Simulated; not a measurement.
# K2OsCl6, a composed functional: a self-consistent calculation at fixed positions

Program: an electronic-structure code (development build), plane waves with its own PAW datasets. The cell is strained, with displaced atoms. It was generated, and needn't be a real material.

## Input

Lengths are in Å, energies in eV and positions fractional. Keys for the starting density, mixing and convergence are left out.

```yaml
crystal:
  lattice:
    - [-0.036673, 4.806856, 4.809059]
    - [4.773291, -0.032865, 4.805251]
    - [4.736647, 4.766404, 0.003779]
  atoms:
    - { symbol: K, position: [0.24813, 0.265748, 0.226776] }
    - { symbol: K, position: [0.755052, 0.737299, 0.753959] }
    - { symbol: Os, position: [0.994574, 0.973834, 0.013528] }
    - { symbol: Cl, position: [0.775687, 0.25215, 0.241414] }
    - { symbol: Cl, position: [0.229865, 0.7385, 0.258308] }
    - { symbol: Cl, position: [0.245831, 0.757235, 0.751042] }
    - { symbol: Cl, position: [0.762105, 0.235628, 0.757791] }
    - { symbol: Cl, position: [0.226651, 0.246609, 0.764086] }
    - { symbol: Cl, position: [0.717623, 0.761758, 0.268773] }
kpoints:
  mp_grid: { grid: [2, 2, 2], shift: [0, 0, 0] }
magnetization:
  spin_polarized: false
scf:
  occupations: { method: fermi_dirac }
hamiltonian:
  pseudopotentials: { kind: paw }
  xc: { exchange: pbe, correlation: pbe, exx: { coeff: 0.175 } }
basis:
  ecutwfc: 420
```

## Result

The hybrid ran on the mesh above. Its free energy and density were then corrected to a 3×3×3 mesh, by adding the change that a PBE run showed between the two meshes.

- Free energy: -20950.8784 eV per cell, -2327.8754 eV per atom (its zero depends on the PAW datasets)
- Valence electrons: 76
- k-points at the start of the run: 8
- Spin: not polarised

Electrons near each atom are the smooth valence density's integral over a sphere (radii in Å: K 1.40, Os 1.40, Cl 1.28). The spheres may overlap, only waves up to 11 Å⁻¹ are summed, and the values aren't ionic charges.

| Atom | Electrons |
|---|---|
| K 1 | 7.81 |
| K 2 | 7.80 |
| Os 3 | 14.81 |
| Cl 4 | 6.23 |
| Cl 5 | 6.28 |
| Cl 6 | 6.28 |
| Cl 7 | 6.27 |
| Cl 8 | 6.23 |
| Cl 9 | 6.24 |

Long-wave Fourier components of the smooth valence density, as the integral over the cell of the density times exp(-iG·r), in electrons:

| h k l | d, Å | Re | Im |
|---|---|---|---|
| 1 0 0 | 5.567 | 15.4 | 0.38 |
| 0 1 0 | 5.561 | 12.6 | 2.05 |
| 1 1 1 | 5.510 | 13.7 | 1.52 |
| 0 0 1 | 5.504 | 14.5 | -1.00 |
| 1 1 0 | 4.805 | 9.23 | 1.24 |
| 1 0 1 | 4.803 | 9.54 | -0.76 |
| 0 1 1 | 4.773 | 9.35 | -0.69 |
| 1 -1 0 | 3.412 | 12.7 | 1.07 |
| 2 1 1 | 3.400 | 12.9 | -1.76 |
| 0 1 -1 | 3.394 | 12.4 | -0.42 |
| 1 2 1 | 3.386 | 12.4 | 4.93 |
| 1 0 -1 | 3.386 | 13.1 | -0.50 |
| 1 1 2 | 3.360 | 12.6 | 1.32 |
| 2 0 1 | 2.908 | 6.80 | -0.38 |

This state isn't known to be the ground state.
